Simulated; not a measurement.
# Ag4Na2, r2SCAN0: a self-consistent calculation at fixed positions

Program: an electronic-structure code (development build), plane waves with its own PAW datasets. The cell is a known structure type with other elements put in, at an estimated volume. It was generated, and needn't be a real material.

## Input

Lengths are in Å, energies in eV and positions fractional. Keys for the starting density, mixing and convergence are left out.

```yaml
crystal:
  lattice:
    - [0.0, 3.941965, 3.941965]
    - [3.941965, 0.0, 3.941965]
    - [3.941965, 3.941965, 0.0]
  atoms:
    - { symbol: Ag, position: [0.5, 0.5, 0.5] }
    - { symbol: Ag, position: [0.0, 0.5, 0.5] }
    - { symbol: Ag, position: [0.5, 0.5, 0.0] }
    - { symbol: Ag, position: [0.5, 0.0, 0.5] }
    - { symbol: Na, position: [0.125, 0.125, 0.125] }
    - { symbol: Na, position: [0.875, 0.875, 0.875] }
kpoints:
  mp_grid: { grid: [2, 2, 2], shift: [0, 0, 0] }
magnetization:
  spin_polarized: false
scf:
  occupations: { method: fermi_dirac }
hamiltonian:
  pseudopotentials: { kind: paw }
  xc: r2scan0
basis:
  ecutwfc: 500
```

## Result

The hybrid ran on the mesh above. Its free energy and density were then corrected to a 4×4×4 mesh, by adding the change that an r2SCAN run showed between the two meshes.

- Free energy: -33390.3168 eV per cell, -5565.0528 eV per atom (its zero depends on the PAW datasets)
- Valence electrons: 94
- k-points at the start of the run: 3
- Spin: not polarised

Electrons near each atom are the smooth valence density's integral over a sphere (radii in Å: Ag 1.40, Na 1.40). The spheres may overlap, only waves up to 11 Å⁻¹ are summed, and the values aren't ionic charges.

| Atom | Electrons |
|---|---|
| Ag 1 | 18.15 |
| Ag 2 | 18.15 |
| Ag 3 | 18.15 |
| Ag 4 | 18.15 |
| Na 5 | 8.29 |
| Na 6 | 8.29 |

Long-wave Fourier components of the smooth valence density, as its integral over the cell times exp(-iG·r), in electrons:

| h k l | d, Å | Re | Im |
|---|---|---|---|
| 0 0 1 | 4.552 | -20.7 | 0.00 |
| 0 1 0 | 4.552 | -20.7 | 0.00 |
| 1 0 0 | 4.552 | -20.7 | 0.00 |
| 1 1 1 | 4.552 | 20.7 | 0.00 |
| 0 1 -1 | 2.787 | 12.9 | 0.00 |
| 1 0 -1 | 2.787 | 12.9 | 0.00 |
| 1 1 2 | 2.787 | -12.9 | 0.00 |
| 1 2 1 | 2.787 | -12.9 | 0.00 |
| 1 -1 0 | 2.787 | 12.9 | 0.00 |
| 2 1 1 | 2.787 | -12.9 | 0.00 |
| 0 1 2 | 2.377 | -29.1 | 0.00 |
| 0 2 1 | 2.377 | -29.1 | 0.00 |
| 1 0 2 | 2.377 | -29.1 | 0.00 |
| 1 1 -1 | 2.377 | 29.1 | 0.00 |

This state isn't known to be the ground state.
